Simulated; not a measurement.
# Te8Nb4Ni4, PBE: a self-consistent calculation at fixed positions

Program: an electronic-structure code (development build), plane waves with its own PAW datasets. The cell is a known structure type with other elements put in, at an estimated volume. It was generated, and needn't be a real material.

## Input

Lengths are in Å, energies in eV and positions fractional. Keys for the starting density, mixing and convergence are left out.

```yaml
crystal:
  lattice:
    - [8.215639, 0.0, 0.0]
    - [0.0, 6.339608, 0.0]
    - [-3.648154, 0.0, 7.011913]
  atoms:
    - { symbol: Te, position: [0.1786, 0.7517, 0.0914] }
    - { symbol: Te, position: [0.8214, 0.2517, 0.4086] }
    - { symbol: Te, position: [0.8214, 0.2483, 0.9086] }
    - { symbol: Te, position: [0.1786, 0.7483, 0.5914] }
    - { symbol: Te, position: [0.7274, 0.7434, 0.6332] }
    - { symbol: Te, position: [0.2726, 0.2434, 0.8668] }
    - { symbol: Te, position: [0.2726, 0.2566, 0.3668] }
    - { symbol: Te, position: [0.7274, 0.7566, 0.1332] }
    - { symbol: Nb, position: [0.4908, 0.4857, 0.2011] }
    - { symbol: Nb, position: [0.5092, 0.9857, 0.2989] }
    - { symbol: Nb, position: [0.5092, 0.5143, 0.7989] }
    - { symbol: Nb, position: [0.4908, 0.0143, 0.7011] }
    - { symbol: Ni, position: [0.3853, 0.6496, 0.4378] }
    - { symbol: Ni, position: [0.6147, 0.1496, 0.0622] }
    - { symbol: Ni, position: [0.6147, 0.3504, 0.5622] }
    - { symbol: Ni, position: [0.3853, 0.8504, 0.9378] }
kpoints:
  mp_grid: { grid: [3, 3, 3], shift: [0.0, 0.5, 0.0] }
magnetization:
  spin_polarized: false
scf:
  occupations: { method: fermi_dirac, width: 0.0218 }
  lower_state_search: "off"
hamiltonian:
  pseudopotentials: { kind: paw }
  xc: pbe
basis:
  ecutwfc: 420
```

## Result

- Free energy: -97414.6750 eV per cell, -6088.4172 eV per atom (its zero depends on the PAW datasets)
- Energy extrapolated to zero smearing: -97414.6658 eV per cell
- Valence electrons: 252
- k-points at the start of the run: 10
- Spin: not polarised

Electrons near each atom are the smooth valence density's integral over a sphere (radii in Å: Te 1.40, Nb 1.40, Ni 1.38). The spheres may overlap, only waves up to 11 Å⁻¹ are summed, and the values aren't ionic charges.

| Atom | Electrons |
|---|---|
| Te 1 | 14.20 |
| Te 2 | 14.20 |
| Te 3 | 14.20 |
| Te 4 | 14.20 |
| Te 5 | 14.20 |
| Te 6 | 14.20 |
| Te 7 | 14.20 |
| Te 8 | 14.20 |
| Nb 9 | 11.33 |
| Nb 10 | 11.33 |
| Nb 11 | 11.33 |
| Nb 12 | 11.33 |
| Ni 13 | 18.00 |
| Ni 14 | 18.00 |
| Ni 15 | 18.00 |
| Ni 16 | 18.00 |

Long-wave Fourier components of the smooth valence density, as its integral over the cell times exp(-iG·r), in electrons:

| h k l | d, Å | Re | Im |
|---|---|---|---|
| 1 0 0 | 7.288 | -80.2 | 0.00 |
| 1 1 0 | 4.783 | 29.5 | 0.00 |
| 1 -1 0 | 4.783 | -29.5 | 0.00 |
| 0 1 1 | 4.702 | 24.8 | 0.00 |
| 0 1 -1 | 4.702 | 24.8 | 0.00 |
| 1 1 -1 | 4.663 | -27.1 | 0.00 |
| 1 -1 -1 | 4.663 | -27.1 | 0.00 |
| 1 0 -2 | 3.951 | -29.6 | 0.00 |
| 2 0 0 | 3.644 | -28.9 | 0.00 |
| 0 0 2 | 3.506 | 28.7 | 0.00 |
| 1 1 1 | 3.490 | -3.02 | 0.00 |
| 1 -1 1 | 3.490 | -3.02 | 0.00 |
| 2 1 -1 | 3.442 | 10.3 | 0.00 |
| 2 -1 -1 | 3.442 | 10.3 | 0.00 |

This state isn't known to be the ground state.
